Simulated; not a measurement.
# Tl4Br4, a composed functional: a self-consistent calculation at fixed positions

Program: an electronic-structure code (development build), plane waves with its own PAW datasets. The cell is disordered. It was generated, and needn't be a real material.

## Input

Lengths are in Å, energies in eV and positions fractional. Keys for the starting density, mixing and convergence are left out.

```yaml
crystal:
  lattice:
    - [7.443939, 0.454089, 0.046608]
    - [-1.444958, 6.261276, -1.08457]
    - [0.81768, 1.363713, 5.39457]
  atoms:
    - { symbol: Tl, position: [0.495401, 0.277253, 0.364273] }
    - { symbol: Tl, position: [0.250652, 0.606944, 0.126205] }
    - { symbol: Tl, position: [0.084158, 0.368865, 0.681491] }
    - { symbol: Tl, position: [0.738569, 0.65997, 0.608672] }
    - { symbol: Br, position: [0.372534, 0.080285, 0.906144] }
    - { symbol: Br, position: [0.148173, 0.90827, 0.540883] }
    - { symbol: Br, position: [0.652776, 0.859203, 0.11318] }
    - { symbol: Br, position: [0.919128, 0.21326, 0.230326] }
kpoints:
  mp_grid: { grid: [3, 3, 3], shift: [0.0, 0.0, 0.0] }
magnetization:
  spin_polarized: false
scf:
  occupations: { method: fermi_dirac }
  lower_state_search: "off"
hamiltonian:
  pseudopotentials: { kind: paw }
  xc:
    exchange: { pbe: { weight: 1.0, kappa: 0.515, mu: 0.2532 } }
    correlation: pbe
basis:
  ecutwfc: 420
```

## Result

- Free energy: -57093.3118 eV per cell, -7136.6640 eV per atom (its zero depends on the PAW datasets)
- Energy extrapolated to zero smearing: -57093.3107 eV per cell
- Valence electrons: 80
- k-points at the start of the run: 14
- Spin: not polarised

Electrons near each atom are the smooth valence density's integral over a sphere (radii in Å: Tl 1.40, Br 1.40). The spheres may overlap, only waves up to 11 Å⁻¹ are summed, and the values aren't ionic charges.

| Atom | Electrons |
|---|---|
| Tl 1 | 11.15 |
| Tl 2 | 11.16 |
| Tl 3 | 11.15 |
| Tl 4 | 11.13 |
| Br 5 | 6.04 |
| Br 6 | 6.03 |
| Br 7 | 6.03 |
| Br 8 | 6.03 |

Long-wave Fourier components of the smooth valence density, as its integral over the cell times exp(-iG·r), in electrons:

| h k l | d, Å | Re | Im |
|---|---|---|---|
| 1 0 0 | 7.243 | -1.19 | -7.43 |
| 0 1 0 | 6.413 | -8.77 | -3.59 |
| 0 0 1 | 5.532 | -7.82 | -3.89 |
| 1 -1 0 | 5.277 | 1.46 | 2.86 |
| 1 0 1 | 4.823 | -4.74 | 3.06 |
| 1 1 0 | 4.435 | -11.0 | 2.12 |
| 0 1 1 | 4.342 | 1.41 | 2.51 |
| 1 0 -1 | 4.067 | -2.46 | -17.4 |
| 0 1 -1 | 4.051 | 7.10 | 6.58 |
| 1 -1 1 | 3.959 | -7.06 | 19.9 |
| 1 1 1 | 3.758 | 16.3 | -13.2 |
| 1 -1 -1 | 3.692 | -13.0 | 8.42 |
| 2 0 0 | 3.622 | -4.56 | -8.04 |
| 2 -1 0 | 3.417 | -0.42 | 29.1 |

This state isn't known to be the ground state.
